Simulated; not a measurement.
# BrLi, a composed functional: a self-consistent calculation at fixed positions

Program: an electronic-structure code (development build), plane waves with its own PAW datasets. The system is an isolated atom, molecule or cluster in a periodic box.

## Input

Lengths are in Å, energies in eV and positions fractional. Keys for the starting density, mixing and convergence are left out.

```yaml
crystal:
  lattice:
    - [13.132571, 0.0, 0.0]
    - [0.0, 11.436274, 0.0]
    - [0.0, 0.0, 11.0456]
  atoms:
    - { symbol: Br, position: [0.895255, 0.898425, 0.011173] }
    - { symbol: Li, position: [0.988285, 0.063182, 0.128328] }
kpoints:
  mp_grid: { grid: [1, 1, 1], shift: [0.0, 0.0, 0.0] }
magnetization:
  spin_polarized: false
scf:
  occupations: { method: gaussian, width: 0.0756 }
  lower_state_search: "off"
hamiltonian:
  pseudopotentials: { kind: paw }
  xc: { exchange: pbe, correlation: lyp }
basis:
  ecutwfc: 420
```

## Result

- Free energy: -2988.9012 eV per cell, -1494.4506 eV per atom (its zero depends on the PAW datasets)
- Energy extrapolated to zero smearing: -2988.9012 eV per cell
- Valence electrons: 10
- k-points at the start of the run: 1
- Spin: not polarised

Electrons near each atom are the smooth valence density's integral over a sphere (radii in Å: Br 1.40, Li 1.40). The spheres may overlap, only waves up to 11 Å⁻¹ are summed, and the values aren't ionic charges.

| Atom | Electrons |
|---|---|
| Br 1 | 5.98 |
| Li 2 | 2.24 |

Long-wave Fourier components of the smooth valence density, as its integral over the cell times exp(-iG·r), in electrons:

| h k l | d, Å | Re | Im |
|---|---|---|---|
| 1 0 0 | 13.133 | 8.04 | 4.62 |
| 0 1 0 | 11.436 | 7.89 | 3.40 |
| 0 0 1 | 11.046 | 8.68 | -2.13 |
| 1 1 0 | 8.624 | 4.08 | 5.90 |
| 1 -1 0 | 8.624 | 8.74 | 1.14 |
| 1 0 1 | 8.453 | 7.35 | 2.25 |
| 1 0 -1 | 8.453 | 6.42 | 6.17 |
| 0 1 1 | 7.945 | 6.55 | 1.46 |
| 0 1 -1 | 7.945 | 7.03 | 5.17 |
| 1 1 1 | 6.798 | 3.33 | 3.98 |
| 1 1 -1 | 6.798 | 3.21 | 7.16 |
| 1 -1 1 | 6.798 | 8.29 | -1.03 |
| 1 -1 -1 | 6.798 | 6.92 | 2.68 |
| 2 0 0 | 6.566 | 3.74 | 6.33 |

This state isn't known to be the ground state.
